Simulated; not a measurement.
# PtCoF6, r2SCAN +U: a self-consistent calculation at fixed positions

Program: an electronic-structure code (development build), plane waves with its own PAW datasets. The cell is strained, with displaced atoms. It was generated, and needn't be a real material.

## Input

Lengths are in Å, energies in eV and positions fractional. Keys for the starting density, mixing and convergence are left out.

```yaml
crystal:
  lattice:
    - [5.161623, -0.012836, -0.034181]
    - [-2.591928, 4.428681, 0.050934]
    - [-0.024058, -2.912193, 4.421155]
  atoms:
    - { symbol: Pt, position: [0.971292, 0.954556, 0.999072] }
    - { symbol: Co, position: [0.493632, 0.995211, 0.446089] }
    - { symbol: F, position: [0.241682, 0.870075, 0.755653] }
    - { symbol: F, position: [0.856529, 0.114057, 0.787631] }
    - { symbol: F, position: [0.645312, 0.521624, 0.755947] }
    - { symbol: F, position: [0.729919, 0.063228, 0.203142] }
    - { symbol: F, position: [0.110212, 0.866828, 0.244057] }
    - { symbol: F, position: [0.356877, 0.455132, 0.218238] }
kpoints:
  mp_grid: { grid: [4, 5, 4], shift: [0.0, 0.5, 0.5] }
magnetization:
  spin_polarized: true
scf:
  occupations: { method: methfessel_paxton, width: 0.2057 }
hamiltonian:
  pseudopotentials: { kind: paw }
  xc: r2scan
  hubbard:
    projectors: all-electron-ortho-atomic
    sites: [{ species: Co, l: d, u_eff: 1.08 }]
basis:
  ecutwfc: 500
```

## Result

- Free energy: -22521.5182 eV per cell, -2815.1898 eV per atom (its zero depends on the PAW datasets)
- Energy extrapolated to zero smearing: -22521.5182 eV per cell
- Valence electrons: 77
- k-points at the start of the run: 40
- Spin: collinear
- Total spin moment of the cell: about 3.0 μB

Electrons near each atom are the smooth valence density's integral over a sphere (radii in Å: Pt 1.40, Co 1.39, F 0.96). The spheres may overlap, only waves up to 11 Å⁻¹ are summed, and the values aren't ionic charges. The spin moments are the program's own, from other spheres that don't overlap.

| Atom | Electrons | Spin moment, μB |
|---|---|---|
| Pt 1 | 18.61 | 0.02 |
| Co 2 | 16.57 | 2.48 |
| F 3 | 6.73 | 0.02 |
| F 4 | 6.77 | 0.02 |
| F 5 | 6.95 | 0.02 |
| F 6 | 6.92 | 0.04 |
| F 7 | 6.89 | 0.04 |
| F 8 | 6.75 | 0.03 |

Eigenvalues of the Hubbard occupation matrices (spin up; spin down):

- Co 2 3d: 0.98 0.99 1.00 1.00 1.00; 0.05 0.08 0.10 0.98 0.99

Long-wave Fourier components of the smooth valence density, as the integral over the cell of the density times exp(-iG·r), in electrons:

| h k l | d, Å | Re | Im |
|---|---|---|---|
| 0 0 1 | 4.443 | 5.45 | -4.38 |
| 1 -1 0 | 4.261 | 1.29 | -1.38 |
| 1 0 0 | 4.215 | -0.44 | 2.65 |
| 0 1 -1 | 4.177 | 1.82 | 7.25 |
| 0 1 0 | 3.712 | 31.7 | 5.57 |
| 1 0 -1 | 3.706 | 31.0 | -0.20 |
| 1 -1 1 | 3.677 | 29.9 | 4.04 |
| 1 -1 -1 | 2.697 | 16.3 | -0.26 |
| 1 0 1 | 2.662 | 14.9 | 7.56 |
| 0 1 -2 | 2.641 | 13.7 | -7.40 |
| 2 -1 0 | 2.581 | 6.08 | 0.39 |
| 1 -2 1 | 2.565 | 7.18 | 1.19 |
| 1 1 -1 | 2.554 | 5.00 | 0.29 |
| 0 1 1 | 2.299 | -1.75 | -3.69 |

This state isn't known to be the ground state.
